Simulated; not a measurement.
# S4AsInCd, r2SCAN: a self-consistent calculation at fixed positions

Program: an electronic-structure code (development build), plane waves with its own PAW datasets. The cell is a known structure type with other elements put in, then strained and with its atoms displaced. It was generated, and needn't be a real material.

## Input

Lengths are in Å, energies in eV and positions fractional. Keys for the starting density, mixing and convergence are left out.

```yaml
crystal:
  lattice:
    - [3.9911, -0.000621, -0.015906]
    - [-1.996088, 3.359159, 0.042515]
    - [-0.0517, 0.129716, 12.584489]
  atoms:
    - { symbol: S, position: [0.005917, 0.004831, 0.334889] }
    - { symbol: S, position: [0.327975, 0.667577, 0.101597] }
    - { symbol: As, position: [0.330462, 0.672816, 0.286377] }
    - { symbol: In, position: [0.336805, 0.677619, 0.806434] }
    - { symbol: Cd, position: [0.997494, 0.99615, 0.536342] }
    - { symbol: S, position: [0.672416, 0.321381, 0.920434] }
    - { symbol: S, position: [0.343383, 0.663813, 0.613789] }
kpoints:
  mp_grid: { grid: [5, 5, 2], shift: [0.0, 0.5, 0.0] }
magnetization:
  spin_polarized: false
scf:
  occupations: { method: fermi_dirac }
  lower_state_search: "off"
hamiltonian:
  pseudopotentials: { kind: paw }
  xc: r2scan
basis:
  ecutwfc: 500
```

## Result

- Free energy: -22368.2740 eV per cell, -3195.4677 eV per atom (its zero depends on the PAW datasets)
- Energy extrapolated to zero smearing: -22368.2517 eV per cell
- Valence electrons: 72
- k-points at the start of the run: 26
- Spin: not polarised

Electrons near each atom are the smooth valence density's integral over a sphere (radii in Å: S 1.32, As 1.40, In 1.40, Cd 1.40). The spheres may overlap, only waves up to 11 Å⁻¹ are summed, and the values aren't ionic charges.

| Atom | Electrons |
|---|---|
| S 1 | 5.48 |
| S 2 | 5.07 |
| As 3 | 14.13 |
| In 4 | 11.37 |
| Cd 5 | 18.84 |
| S 6 | 5.10 |
| S 7 | 5.51 |

Long-wave Fourier components of the smooth valence density, as its integral over the cell times exp(-iG·r), in electrons:

| h k l | d, Å | Re | Im |
|---|---|---|---|
| 0 0 1 | 12.582 | -15.4 | 0.00 |
| 0 0 2 | 6.291 | -1.84 | 3.91 |
| 0 0 3 | 4.194 | -8.28 | 17.9 |
| 1 -1 0 | 3.431 | 2.40 | 18.9 |
| 1 0 0 | 3.431 | 3.43 | -19.1 |
| 0 1 0 | 3.358 | 4.46 | 19.6 |
| 1 -1 -1 | 3.325 | -20.6 | -3.10 |
| 1 0 1 | 3.313 | -20.6 | 2.41 |
| 1 0 -1 | 3.307 | -12.9 | 1.07 |
| 1 -1 1 | 3.296 | -14.3 | -0.41 |
| 0 1 1 | 3.261 | -13.3 | -0.90 |
| 0 1 -1 | 3.228 | -19.6 | -3.47 |
| 0 0 4 | 3.146 | 7.61 | -29.1 |
| 1 -1 -2 | 3.035 | 19.2 | -4.99 |

This state isn't known to be the ground state.
